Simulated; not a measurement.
# Ca2O10RbTa3, a composed functional: a self-consistent calculation at fixed positions

Program: an electronic-structure code (development build), plane waves with its own PAW datasets. The cell is strained, with displaced atoms. It was generated, and needn't be a real material.

## Input

Lengths are in Å, energies in eV and positions fractional. Keys for the starting density, mixing and convergence are left out.

```yaml
crystal:
  lattice:
    - [4.00902, 0.045686, -0.06846]
    - [0.045686, 3.879066, -0.08437]
    - [-0.267004, -0.329055, 15.804375]
  atoms:
    - { symbol: Ca, position: [0.496524, 0.495191, 0.14646] }
    - { symbol: Ca, position: [0.50521, 0.506408, 0.856658] }
    - { symbol: O, position: [0.980189, 0.987719, 0.402898] }
    - { symbol: O, position: [0.010941, 0.006353, 0.597744] }
    - { symbol: O, position: [0.002217, 0.514742, 0.263539] }
    - { symbol: O, position: [0.486521, 0.995092, 0.265013] }
    - { symbol: O, position: [0.009549, 0.509468, 0.736436] }
    - { symbol: O, position: [0.509874, 0.996147, 0.736412] }
    - { symbol: O, position: [0.996621, 0.506841, 0.996073] }
    - { symbol: O, position: [0.498564, 0.992693, 0.000526] }
    - { symbol: O, position: [0.991096, 0.993056, 0.120032] }
    - { symbol: O, position: [0.000375, 0.017677, 0.878307] }
    - { symbol: Rb, position: [0.496058, 0.507442, 0.504542] }
    - { symbol: Ta, position: [0.985677, 0.990267, 0.999635] }
    - { symbol: Ta, position: [0.991633, 0.997339, 0.281606] }
    - { symbol: Ta, position: [0.003188, 0.009781, 0.718399] }
kpoints:
  mp_grid: { grid: [5, 5, 2], shift: [0.0, 0.0, 0.5] }
magnetization:
  spin_polarized: false
scf:
  occupations: { method: fermi_dirac }
  lower_state_search: "off"
hamiltonian:
  pseudopotentials: { kind: paw }
  xc: { exchange: r2scan, correlation: pbesol }
basis:
  ecutwfc: 500
```

## Result

- Free energy: -42526.2480 eV per cell, -2657.8905 eV per atom (its zero depends on the PAW datasets)
- Energy extrapolated to zero smearing: -42526.2480 eV per cell
- Valence electrons: 128
- k-points at the start of the run: 25
- Spin: not polarised

Electrons near each atom are the smooth valence density's integral over a sphere (radii in Å: Ca 1.40, O 0.95, Rb 1.40, Ta 1.40). The spheres may overlap, only waves up to 11 Å⁻¹ are summed, and the values aren't ionic charges.

| Atom | Electrons |
|---|---|
| Ca 1 | 8.24 |
| Ca 2 | 8.24 |
| O 3 | 5.62 |
| O 4 | 5.64 |
| O 5 | 5.87 |
| O 6 | 5.80 |
| O 7 | 5.86 |
| O 8 | 5.80 |
| O 9 | 5.90 |
| O 10 | 5.83 |
| O 11 | 5.78 |
| O 12 | 5.77 |
| Rb 13 | 7.45 |
| Ta 14 | 12.20 |
| Ta 15 | 11.71 |
| Ta 16 | 11.68 |

Long-wave Fourier components of the smooth valence density, as its integral over the cell times exp(-iG·r), in electrons:

| h k l | d, Å | Re | Im |
|---|---|---|---|
| 0 0 1 | 15.787 | 19.4 | 0.37 |
| 0 0 2 | 7.893 | -12.8 | 0.05 |
| 0 0 3 | 5.262 | 12.6 | 1.25 |
| 1 0 0 | 4.006 | 26.7 | 1.10 |
| 0 0 4 | 3.947 | 24.9 | 0.04 |
| 1 0 -1 | 3.915 | 0.79 | 0.80 |
| 0 1 0 | 3.876 | 26.4 | 1.87 |
| 1 0 1 | 3.853 | 1.85 | 1.10 |
| 0 1 -1 | 3.801 | -0.21 | 0.51 |
| 0 1 1 | 3.728 | 2.45 | 0.14 |
| 1 0 -2 | 3.622 | -3.35 | 0.56 |
| 0 1 -2 | 3.538 | -3.80 | 0.45 |
| 1 0 2 | 3.526 | -5.40 | 1.40 |
| 0 1 2 | 3.423 | -4.54 | 0.47 |

This state isn't known to be the ground state.
